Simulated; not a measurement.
# CaF6Pd, PBE with spin-orbit coupling: a self-consistent calculation at fixed positions

Program: an electronic-structure code (development build), plane waves with its own PAW datasets. The cell is strained, with displaced atoms. It was generated, and needn't be a real material.

## Input

Lengths are in Å, energies in eV and positions fractional. Keys for the starting density, mixing and convergence are left out.

```yaml
crystal:
  lattice:
    - [2.592814, 4.338213, -0.208957]
    - [-2.706904, 4.404083, -0.050565]
    - [-2.817296, 1.349577, 4.889046]
  atoms:
    - { symbol: Ca, position: [0.501927, 0.983361, 0.524031] }
    - { symbol: F, position: [0.195383, 0.901226, 0.786929] }
    - { symbol: F, position: [0.897169, 0.458116, 0.817761] }
    - { symbol: F, position: [0.61133, 0.143743, 0.779326] }
    - { symbol: F, position: [0.767546, 0.12728, 0.219206] }
    - { symbol: F, position: [0.129814, 0.516101, 0.175236] }
    - { symbol: F, position: [0.347552, 0.89671, 0.179607] }
    - { symbol: Pd, position: [0.980687, 0.024559, 0.970624], spin: 1, spin_axis: [-0.48559, 0.23261, 0.84267] }
kpoints:
  mp_grid: { grid: [4, 5, 4], shift: [0.0, 0.5, 0.5] }
magnetization:
  noncollinear: true
  spin_orbit: true
scf:
  occupations: { method: fermi_dirac }
hamiltonian:
  pseudopotentials: { kind: paw_fr }
  xc: pbe
basis:
  ecutwfc: 420
```

## Result

- Free energy: -13641.3869 eV per cell, -1705.1734 eV per atom (its zero depends on the PAW datasets)
- Energy extrapolated to zero smearing: -13641.3869 eV per cell
- Valence electrons: 70
- k-points at the start of the run: 80
- Spin: spinor wavefunctions, with every site's spin moment under 0.01 μB

Electrons near each atom are the smooth valence density's integral over a sphere (radii in Å: Ca 1.40, F 0.96, Pd 1.40). The spheres may overlap, only waves up to 11 Å⁻¹ are summed, and the values aren't ionic charges.

| Atom | Electrons |
|---|---|
| Ca 1 | 8.60 |
| F 2 | 6.87 |
| F 3 | 6.78 |
| F 4 | 6.85 |
| F 5 | 6.69 |
| F 6 | 6.68 |
| F 7 | 6.81 |
| Pd 8 | 19.36 |

Long-wave Fourier components of the smooth valence density, as its integral over the cell times exp(-iG·r), in electrons:

| h k l | d, Å | Re | Im |
|---|---|---|---|
| 0 0 1 | 4.840 | 19.2 | 4.22 |
| 0 1 1 | 4.397 | 8.75 | 1.09 |
| 1 1 0 | 4.250 | 9.64 | -0.73 |
| 1 0 0 | 4.176 | 10.3 | 0.23 |
| 1 0 -1 | 3.954 | 26.3 | -2.58 |
| 0 1 0 | 3.837 | 25.4 | -4.26 |
| 1 1 1 | 3.646 | 22.2 | 0.23 |
| 1 1 -1 | 2.877 | 11.3 | -2.26 |
| 0 1 2 | 2.876 | 12.0 | 3.37 |
| 1 0 1 | 2.710 | 13.2 | 1.06 |
| 1 -1 -1 | 2.645 | -5.24 | 0.20 |
| 1 2 1 | 2.580 | 6.00 | -0.50 |
| 1 0 -2 | 2.533 | 8.95 | -6.06 |
| 2 1 0 | 2.520 | 4.08 | -0.37 |

This state isn't known to be the ground state.
